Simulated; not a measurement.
# NiZnSi2As2Ta2, a composed functional: a self-consistent calculation at fixed positions

Program: an electronic-structure code (development build), plane waves with its own PAW datasets. The cell is a stack of two films. It was generated, and needn't be a real material.

## Input

Lengths are in Å, energies in eV and positions fractional. Keys for the starting density, mixing and convergence are left out.

```yaml
crystal:
  lattice:
    - [3.201765, -0.019784, 0.007848]
    - [0.019784, -3.232629, -0.013285]
    - [0.030995, 0.05247, 12.736993]
  atoms:
    - { symbol: Ni, position: [0.755709, 0.210892, 0.05757] }
    - { symbol: Zn, position: [0.305622, 0.719012, 0.134006] }
    - { symbol: Si, position: [0.219179, 0.660661, 0.459844] }
    - { symbol: Si, position: [0.785053, 0.17627, 0.474508] }
    - { symbol: As, position: [0.298012, 0.186584, 0.910229] }
    - { symbol: As, position: [0.813609, 0.683125, 0.749172] }
    - { symbol: Ta, position: [0.294705, 0.198837, 0.65964] }
    - { symbol: Ta, position: [0.866187, 0.665743, 0.276124] }
kpoints:
  mp_grid: { grid: [6, 6, 2], shift: [0.5, 0.0, 0.5] }
magnetization:
  spin_polarized: true
scf:
  occupations: { method: fermi_dirac }
hamiltonian:
  pseudopotentials: { kind: paw }
  xc: { exchange: r2scan, correlation: pbe }
basis:
  ecutwfc: 500
```

## Result

- Free energy: -40056.8922 eV per cell, -5007.1115 eV per atom (its zero depends on the PAW datasets)
- Energy extrapolated to zero smearing: -40056.8177 eV per cell
- Valence electrons: 94
- k-points at the start of the run: 36
- Spin: collinear, with every site's spin moment under 0.01 μB

Electrons near each atom are the smooth valence density's integral over a sphere (radii in Å: Ni 1.38, Zn 1.40, Si 1.40, As 1.40, Ta 1.40). The spheres may overlap, only waves up to 11 Å⁻¹ are summed, and the values aren't ionic charges.

| Atom | Electrons |
|---|---|
| Ni 1 | 17.67 |
| Zn 2 | 11.83 |
| Si 3 | 4.09 |
| Si 4 | 4.06 |
| As 5 | 13.87 |
| As 6 | 14.58 |
| Ta 7 | 11.31 |
| Ta 8 | 11.10 |

Long-wave Fourier components of the smooth valence density, as its integral over the cell times exp(-iG·r), in electrons:

| h k l | d, Å | Re | Im |
|---|---|---|---|
| 0 0 1 | 12.737 | 20.6 | 4.10 |
| 0 0 2 | 6.368 | -5.86 | -13.9 |
| 0 0 3 | 4.245 | 7.60 | -12.9 |
| 0 1 0 | 3.232 | 0.00 | -5.73 |
| 1 0 0 | 3.202 | 1.86 | 4.05 |
| 0 0 4 | 3.184 | -0.13 | -0.54 |
| 0 1 -1 | 3.139 | -3.60 | -15.7 |
| 0 1 1 | 3.127 | 13.5 | -9.16 |
| 1 0 1 | 3.109 | 0.47 | 0.28 |
| 1 0 -1 | 3.101 | -9.24 | 3.68 |
| 0 1 -2 | 2.892 | 9.90 | -26.2 |
| 0 1 2 | 2.873 | 10.8 | -26.1 |
| 1 0 2 | 2.866 | -4.11 | -0.88 |
| 1 0 -2 | 2.855 | -10.0 | -6.65 |

This state isn't known to be the ground state.
